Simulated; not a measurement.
# Sr2Cl4, r2SCAN: a self-consistent calculation at fixed positions

Program: an electronic-structure code (development build), plane waves with its own PAW datasets. The cell is strained, with displaced atoms. It was generated, and needn't be a real material.

## Input

Lengths are in Å, energies in eV and positions fractional. Keys for the starting density, mixing and convergence are left out.

```yaml
crystal:
  lattice:
    - [-3.347006, 7.081396, 3.487426]
    - [3.494391, 0.069966, 3.494879]
    - [3.522469, 3.607485, 0.041888]
  atoms:
    - { symbol: Sr, position: [0.028913, 0.013756, 0.940539] }
    - { symbol: Sr, position: [0.498227, 0.55251, 0.984673] }
    - { symbol: Cl, position: [0.122316, 0.395118, 0.236312] }
    - { symbol: Cl, position: [0.607435, 0.910983, 0.257658] }
    - { symbol: Cl, position: [0.362194, 0.120717, 0.789443] }
    - { symbol: Cl, position: [0.862809, 0.56542, 0.764308] }
kpoints:
  mp_grid: { grid: [3, 4, 5], shift: [0.5, 0.5, 0.0] }
magnetization:
  spin_polarized: false
scf:
  occupations: { method: fermi_dirac }
  lower_state_search: "off"
hamiltonian:
  pseudopotentials: { kind: paw }
  xc: r2scan
basis:
  ecutwfc: 500
```

## Result

- Free energy: -11460.9061 eV per cell, -1910.1510 eV per atom (its zero depends on the PAW datasets)
- Energy extrapolated to zero smearing: -11460.9061 eV per cell
- Valence electrons: 48
- k-points at the start of the run: 30
- Spin: not polarised

Electrons near each atom are the smooth valence density's integral over a sphere (radii in Å: Sr 1.40, Cl 1.28). The spheres may overlap, only waves up to 11 Å⁻¹ are summed, and the values aren't ionic charges.

| Atom | Electrons |
|---|---|
| Sr 1 | 7.99 |
| Sr 2 | 7.96 |
| Cl 3 | 6.30 |
| Cl 4 | 6.27 |
| Cl 5 | 6.31 |
| Cl 6 | 6.26 |

Long-wave Fourier components of the smooth valence density, as its integral over the cell times exp(-iG·r), in electrons:

| h k l | d, Å | Re | Im |
|---|---|---|---|
| 1 0 0 | 7.996 | -0.53 | -2.07 |
| 1 0 1 | 4.285 | -0.53 | -0.10 |
| 0 1 1 | 4.247 | 0.82 | 0.81 |
| 0 1 0 | 4.188 | -0.37 | -0.35 |
| 1 1 1 | 4.112 | 14.2 | -0.42 |
| 0 0 1 | 4.046 | 13.6 | 2.67 |
| 1 -1 0 | 4.005 | 8.26 | 1.35 |
| 2 0 0 | 3.998 | 11.4 | -2.00 |
| 2 0 1 | 3.555 | -6.50 | -0.47 |
| 1 1 0 | 3.472 | -6.31 | -4.56 |
| 1 -1 -1 | 3.470 | -6.49 | -3.42 |
| 2 1 1 | 3.260 | 1.07 | 2.35 |
| 2 -1 0 | 3.179 | 0.09 | -4.52 |
| 1 0 -1 | 3.179 | -0.40 | -3.38 |

This state isn't known to be the ground state.
